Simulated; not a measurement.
# Tl8Sr4, PBE: a self-consistent calculation at fixed positions

Program: an electronic-structure code (development build), plane waves with its own PAW datasets. The cell is strained, with displaced atoms. It was generated, and needn't be a real material.

## Input

Lengths are in Å, energies in eV and positions fractional. Keys for the starting density, mixing and convergence are left out.

```yaml
crystal:
  lattice:
    - [7.603933, 4.466718, 0.314991]
    - [-2.399671, 4.232937, -0.03289]
    - [2.883816, 4.450955, 8.066722]
  atoms:
    - { symbol: Tl, position: [0.45077, 0.761826, 0.442558] }
    - { symbol: Tl, position: [0.928944, 0.263482, 0.471292] }
    - { symbol: Tl, position: [0.357649, 0.03417, 0.938509] }
    - { symbol: Tl, position: [0.865357, 0.509732, 0.933013] }
    - { symbol: Tl, position: [0.1591, 0.496067, 0.042318] }
    - { symbol: Tl, position: [0.651267, 0.970399, 0.057073] }
    - { symbol: Tl, position: [0.06244, 0.711324, 0.556711] }
    - { symbol: Tl, position: [0.554193, 0.242519, 0.546932] }
    - { symbol: Sr, position: [0.358525, 0.37773, 0.263809] }
    - { symbol: Sr, position: [0.861257, 0.879714, 0.260387] }
    - { symbol: Sr, position: [0.130395, 0.110237, 0.75101] }
    - { symbol: Sr, position: [0.619847, 0.634743, 0.751176] }
kpoints:
  mp_grid: { grid: [3, 4, 3], shift: [0.5, 0.0, 0.5] }
magnetization:
  spin_polarized: false
scf:
  occupations: { method: methfessel_paxton, width: 0.0334 }
  lower_state_search: "off"
hamiltonian:
  pseudopotentials: { kind: paw }
  xc: pbe
basis:
  ecutwfc: 420
```

## Result

- Free energy: -105732.3707 eV per cell, -8811.0309 eV per atom (its zero depends on the PAW datasets)
- Energy extrapolated to zero smearing: -105732.3705 eV per cell
- Valence electrons: 144
- k-points at the start of the run: 19
- Spin: not polarised

Electrons near each atom are the smooth valence density's integral over a sphere (radii in Å: Tl 1.40, Sr 1.40). The spheres may overlap, only waves up to 11 Å⁻¹ are summed, and the values aren't ionic charges.

| Atom | Electrons |
|---|---|
| Tl 1 | 11.47 |
| Tl 2 | 11.41 |
| Tl 3 | 11.45 |
| Tl 4 | 11.44 |
| Tl 5 | 11.42 |
| Tl 6 | 11.41 |
| Tl 7 | 11.44 |
| Tl 8 | 11.46 |
| Sr 9 | 8.08 |
| Sr 10 | 8.08 |
| Sr 11 | 8.12 |
| Sr 12 | 8.10 |

Long-wave Fourier components of the smooth valence density, as its integral over the cell times exp(-iG·r), in electrons:

| h k l | d, Å | Re | Im |
|---|---|---|---|
| 1 0 1 | 7.940 | 1.61 | 1.14 |
| 0 0 1 | 7.910 | -2.02 | 3.33 |
| 1 0 0 | 7.462 | -1.11 | -0.27 |
| 1 0 2 | 4.676 | 1.85 | -2.10 |
| 0 1 0 | 4.669 | -1.58 | 0.49 |
| 0 1 1 | 4.631 | 3.01 | -0.18 |
| 2 0 1 | 4.400 | -15.3 | 2.97 |
| 1 0 -1 | 4.384 | -0.34 | -4.28 |
| 1 1 1 | 4.287 | -9.01 | 0.21 |
| 1 -1 0 | 4.229 | -10.4 | 2.60 |
| 2 0 2 | 3.970 | -21.0 | 0.18 |
| 0 0 2 | 3.955 | 31.4 | 2.76 |
| 1 1 2 | 3.806 | 23.1 | -0.27 |
| 1 -1 1 | 3.805 | 19.1 | -1.59 |

This state isn't known to be the ground state.
